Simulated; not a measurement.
# Li2Al2Ag4SnSb, r2SCAN: a self-consistent calculation at fixed positions

Program: an electronic-structure code (development build), plane waves with its own PAW datasets. The cell is a stack of two films. It was generated, and needn't be a real material.

## Input

Lengths are in Å, energies in eV and positions fractional. Keys for the starting density, mixing and convergence are left out.

```yaml
crystal:
  lattice:
    - [4.403245, 0.094452, 0.100275]
    - [-2.28342, -4.019857, -0.079754]
    - [0.264549, 0.090223, 11.796788]
  atoms:
    - { symbol: Li, position: [0.304068, 0.423625, 0.127588] }
    - { symbol: Li, position: [0.946389, 0.74341, 0.447324] }
    - { symbol: Al, position: [0.607612, 0.060646, 0.278168] }
    - { symbol: Al, position: [0.287021, 0.403425, 0.600396] }
    - { symbol: Ag, position: [0.606675, 0.068636, 0.049724] }
    - { symbol: Ag, position: [0.265209, 0.414509, 0.363848] }
    - { symbol: Ag, position: [0.921084, 0.733413, 0.19849] }
    - { symbol: Ag, position: [0.594835, 0.083018, 0.519287] }
    - { symbol: Sn, position: [0.833392, 0.167616, 0.744643] }
    - { symbol: Sb, position: [0.155157, 0.807437, 0.892184] }
kpoints:
  mp_grid: { grid: [5, 5, 2], shift: [0.5, 0.5, 0.0] }
magnetization:
  spin_polarized: false
scf:
  occupations: { method: fermi_dirac, width: 0.0106 }
  lower_state_search: "off"
hamiltonian:
  pseudopotentials: { kind: paw }
  xc: r2scan
basis:
  ecutwfc: 500
```

## Result

- Free energy: -44444.0298 eV per cell, -4444.4030 eV per atom (its zero depends on the PAW datasets)
- Energy extrapolated to zero smearing: -44444.0295 eV per cell
- Valence electrons: 117
- k-points at the start of the run: 26
- Spin: not polarised

Electrons near each atom are the smooth valence density's integral over a sphere (radii in Å: Li 1.40, Al 1.40, Ag 1.40, Sn 1.40, Sb 1.40). The spheres may overlap, only waves up to 11 Å⁻¹ are summed, and the values aren't ionic charges.

| Atom | Electrons |
|---|---|
| Li 1 | 2.78 |
| Li 2 | 2.77 |
| Al 3 | 2.01 |
| Al 4 | 2.08 |
| Ag 5 | 18.12 |
| Ag 6 | 18.11 |
| Ag 7 | 18.10 |
| Ag 8 | 18.16 |
| Sn 9 | 12.27 |
| Sb 10 | 13.03 |

Long-wave Fourier components of the smooth valence density, as its integral over the cell times exp(-iG·r), in electrons:

| h k l | d, Å | Re | Im |
|---|---|---|---|
| 0 0 1 | 11.787 | 0.39 | -16.5 |
| 0 0 2 | 5.893 | 5.83 | 2.15 |
| 0 1 0 | 3.970 | 19.0 | -4.91 |
| 0 0 3 | 3.929 | -10.6 | -7.78 |
| 1 -1 0 | 3.916 | -23.9 | 3.08 |
| 1 0 0 | 3.781 | -1.04 | 7.64 |
| 0 1 -1 | 3.778 | 0.48 | 1.33 |
| 1 -1 1 | 3.769 | -13.0 | -32.0 |
| 0 1 1 | 3.747 | 19.0 | 32.0 |
| 1 -1 -1 | 3.666 | -1.68 | 3.35 |
| 1 0 1 | 3.634 | 2.81 | 3.67 |
| 1 0 -1 | 3.567 | 13.4 | 3.79 |
| 1 -1 2 | 3.334 | -29.8 | 10.0 |
| 0 1 -2 | 3.313 | 21.3 | 5.64 |

This state isn't known to be the ground state.
